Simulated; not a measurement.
# IAs4O6Rb, a composed functional: a self-consistent calculation at fixed positions

Program: an electronic-structure code (development build), plane waves with its own PAW datasets. The cell is a known structure type with other elements put in, at an estimated volume. It was generated, and needn't be a real material.

## Input

Lengths are in Å, energies in eV and positions fractional. Keys for the starting density, mixing and convergence are left out.

```yaml
crystal:
  lattice:
    - [2.681774, 4.644968, 0.0]
    - [-2.681774, 4.644968, 0.0]
    - [0.0, 0.0, 9.312321]
  atoms:
    - { symbol: I, position: [0.0, 0.0, 0.0] }
    - { symbol: As, position: [0.3333, 0.3334, 0.21503] }
    - { symbol: As, position: [0.6666, 0.6667, 0.21503] }
    - { symbol: As, position: [0.3333, 0.3334, 0.78497] }
    - { symbol: As, position: [0.6667, 0.6667, 0.78497] }
    - { symbol: O, position: [0.5, 0.5, 0.3209] }
    - { symbol: O, position: [0.5, 0.0, 0.3209] }
    - { symbol: O, position: [0.0, 0.5, 0.3209] }
    - { symbol: O, position: [0.0, 0.5, 0.6791] }
    - { symbol: O, position: [0.5, 0.0, 0.6791] }
    - { symbol: O, position: [0.5, 0.5, 0.6791] }
    - { symbol: Rb, position: [0.0, 0.0, 0.5] }
kpoints:
  mp_grid: { grid: [4, 4, 2], shift: [0.0, 0.0, 0.0] }
magnetization:
  spin_polarized: false
scf:
  occupations: { method: gaussian, width: 0.2857 }
  lower_state_search: "off"
hamiltonian:
  pseudopotentials: { kind: paw }
  xc:
    exchange: { pbe: { weight: 1.0, kappa: 0.591, mu: 0.2172 } }
    correlation: pbesol
basis:
  ecutwfc: 420
```

## Result

- Free energy: -33618.1926 eV per cell, -2801.5160 eV per atom (its zero depends on the PAW datasets)
- Energy extrapolated to zero smearing: -33618.1926 eV per cell
- Valence electrons: 122
- k-points at the start of the run: 14
- Spin: not polarised

Electrons near each atom are the smooth valence density's integral over a sphere (radii in Å: I 1.40, As 1.40, O 0.95, Rb 1.40). The spheres may overlap, only waves up to 11 Å⁻¹ are summed, and the values aren't ionic charges.

| Atom | Electrons |
|---|---|
| I 1 | 15.10 |
| As 2 | 14.82 |
| As 3 | 14.82 |
| As 4 | 14.82 |
| As 5 | 14.82 |
| O 6 | 5.73 |
| O 7 | 5.73 |
| O 8 | 5.73 |
| O 9 | 5.73 |
| O 10 | 5.73 |
| O 11 | 5.73 |
| Rb 12 | 7.43 |

Long-wave Fourier components of the smooth valence density, as the integral over the cell of the density times exp(-iG·r), in electrons:

| h k l | d, Å | Re | Im |
|---|---|---|---|
| 0 0 1 | 9.312 | 5.10 | 0.00 |
| 0 0 2 | 4.656 | -44.2 | 0.00 |
| 0 1 0 | 4.645 | -15.4 | 0.01 |
| 1 0 0 | 4.645 | -15.4 | 0.00 |
| 1 1 0 | 4.645 | -15.4 | 0.00 |
| 0 1 1 | 4.157 | 6.20 | 0.00 |
| 0 1 -1 | 4.157 | 6.20 | 0.00 |
| 1 0 1 | 4.157 | 6.20 | 0.01 |
| 1 0 -1 | 4.157 | 6.21 | -0.01 |
| 1 1 1 | 4.157 | 6.20 | -0.01 |
| 1 1 -1 | 4.157 | 6.21 | 0.01 |
| 0 1 2 | 3.288 | 40.2 | -0.01 |
| 0 1 -2 | 3.288 | 40.2 | -0.01 |
| 1 0 2 | 3.288 | 40.2 | 0.01 |

This state isn't known to be the ground state.
